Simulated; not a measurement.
# Fe2N4C2, a composed functional: a self-consistent calculation at fixed positions

Program: an electronic-structure code (development build), plane waves with its own PAW datasets. The cell is strained, with displaced atoms. It was generated, and needn't be a real material.

## Input

Lengths are in Å, energies in eV and positions fractional. Keys for the starting density, mixing and convergence are left out.

```yaml
crystal:
  lattice:
    - [1.649989, 2.873646, -0.017462]
    - [-1.569009, 2.826892, -0.040166]
    - [0.065292, -0.095683, 9.384484]
  atoms:
    - { symbol: Fe, position: [0.990704, 0.99257, 0.497288] }
    - { symbol: Fe, position: [0.013557, 0.995448, 0.001975] }
    - { symbol: "N", position: [0.6535, 0.656184, 0.381517] }
    - { symbol: "N", position: [0.342999, 0.318359, 0.883344] }
    - { symbol: "N", position: [0.696318, 0.651434, 0.132615] }
    - { symbol: "N", position: [0.354948, 0.316258, 0.619173] }
    - { symbol: C, position: [0.644102, 0.658477, 0.256568] }
    - { symbol: C, position: [0.307567, 0.332606, 0.748933] }
kpoints:
  mp_grid: { grid: [6, 6, 2], shift: [0.5, 0.0, 0.0] }
magnetization:
  spin_polarized: false
scf:
  occupations: { method: gaussian, width: 0.047 }
  lower_state_search: "off"
hamiltonian:
  pseudopotentials: { kind: paw }
  xc: { exchange: r2scan, correlation: pbesol }
basis:
  ecutwfc: 500
```

## Result

- Free energy: -11025.6903 eV per cell, -1378.2113 eV per atom (its zero depends on the PAW datasets)
- Energy extrapolated to zero smearing: -11025.6903 eV per cell
- Valence electrons: 60
- k-points at the start of the run: 36
- Spin: not polarised

Electrons near each atom are the smooth valence density's integral over a sphere (radii in Å: Fe 1.40, N 1.02, C 1.06). The spheres may overlap, only waves up to 11 Å⁻¹ are summed, and the values aren't ionic charges.

| Atom | Electrons |
|---|---|
| Fe 1 | 15.46 |
| Fe 2 | 15.37 |
| N 3 | 5.52 |
| N 4 | 5.29 |
| N 5 | 5.48 |
| N 6 | 5.37 |
| C 7 | 5.61 |
| C 8 | 5.08 |

Long-wave Fourier components of the smooth valence density, as the integral over the cell of the density times exp(-iG·r), in electrons:

| h k l | d, Å | Re | Im |
|---|---|---|---|
| 0 0 1 | 9.382 | -0.42 | -0.78 |
| 0 0 2 | 4.691 | 22.1 | 0.34 |
| 0 0 3 | 3.127 | -0.22 | -0.33 |
| 1 1 0 | 2.849 | 13.7 | 0.05 |
| 1 0 0 | 2.837 | 13.3 | -0.05 |
| 0 1 0 | 2.768 | 13.4 | 0.26 |
| 1 1 -1 | 2.742 | 10.5 | -0.43 |
| 1 0 1 | 2.718 | 11.4 | -1.93 |
| 1 0 -1 | 2.714 | -9.87 | -1.33 |
| 1 1 1 | 2.711 | -11.2 | -2.15 |
| 0 1 -1 | 2.671 | -10.5 | -1.07 |
| 0 1 1 | 2.639 | 10.5 | 0.14 |
| 1 1 -2 | 2.458 | 20.9 | 0.69 |
| 1 0 2 | 2.430 | 21.4 | -1.00 |

This state isn't known to be the ground state. Spin polarisation was switched off, and a magnetic state may lie much lower.
